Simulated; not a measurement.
# BiP, r2SCAN: a self-consistent calculation at fixed positions

Program: an electronic-structure code (development build), plane waves with its own PAW datasets. The cell is a known structure type with other elements put in, at an estimated volume. It was generated, and needn't be a real material.

## Input

Lengths are in Å, energies in eV and positions fractional. Keys for the starting density, mixing and convergence are left out.

```yaml
crystal:
  lattice:
    - [0.0, 2.897222, 2.897222]
    - [2.897222, 0.0, 2.897222]
    - [2.897222, 2.897222, 0.0]
  atoms:
    - { symbol: Bi, position: [0.0, 0.0, 0.0] }
    - { symbol: P, position: [0.5, 0.5, 0.5] }
kpoints:
  mp_grid: { grid: [5, 5, 5], shift: [0.0, 0.0, 0.0] }
magnetization:
  spin_polarized: false
scf:
  occupations: { method: fermi_dirac, width: 0.0112 }
  lower_state_search: "off"
hamiltonian:
  pseudopotentials: { kind: paw }
  xc: r2scan
basis:
  ecutwfc: 500
```

## Result

- Free energy: -13169.9458 eV per cell, -6584.9729 eV per atom (its zero depends on the PAW datasets)
- Energy extrapolated to zero smearing: -13169.9458 eV per cell
- Valence electrons: 20
- k-points at the start of the run: 10
- Spin: not polarised

Electrons near each atom are the smooth valence density's integral over a sphere (radii in Å: Bi 1.40, P 1.39). The spheres may overlap, only waves up to 11 Å⁻¹ are summed, and the values aren't ionic charges.

| Atom | Electrons |
|---|---|
| Bi 1 | 12.70 |
| P 2 | 4.40 |

Long-wave Fourier components of the smooth valence density, as its integral over the cell times exp(-iG·r), in electrons:

| h k l | d, Å | Re | Im |
|---|---|---|---|
| 0 1 0 | 3.345 | 6.52 | 0.00 |
| 1 0 0 | 3.345 | 6.52 | 0.00 |
| 0 0 1 | 3.345 | 6.52 | 0.00 |
| 1 1 1 | 3.345 | 6.52 | 0.00 |
| 0 1 1 | 2.897 | 9.20 | 0.00 |
| 1 0 1 | 2.897 | 9.20 | 0.00 |
| 1 1 0 | 2.897 | 9.20 | 0.00 |
| 0 1 -1 | 2.049 | 4.94 | 0.00 |
| 1 0 -1 | 2.049 | 4.94 | 0.00 |
| 1 1 2 | 2.049 | 4.94 | 0.00 |
| 1 2 1 | 2.049 | 4.94 | 0.00 |
| 1 -1 0 | 2.049 | 4.94 | 0.00 |
| 2 1 1 | 2.049 | 4.94 | 0.00 |
| 0 2 1 | 1.747 | 3.37 | 0.00 |

This state isn't known to be the ground state.
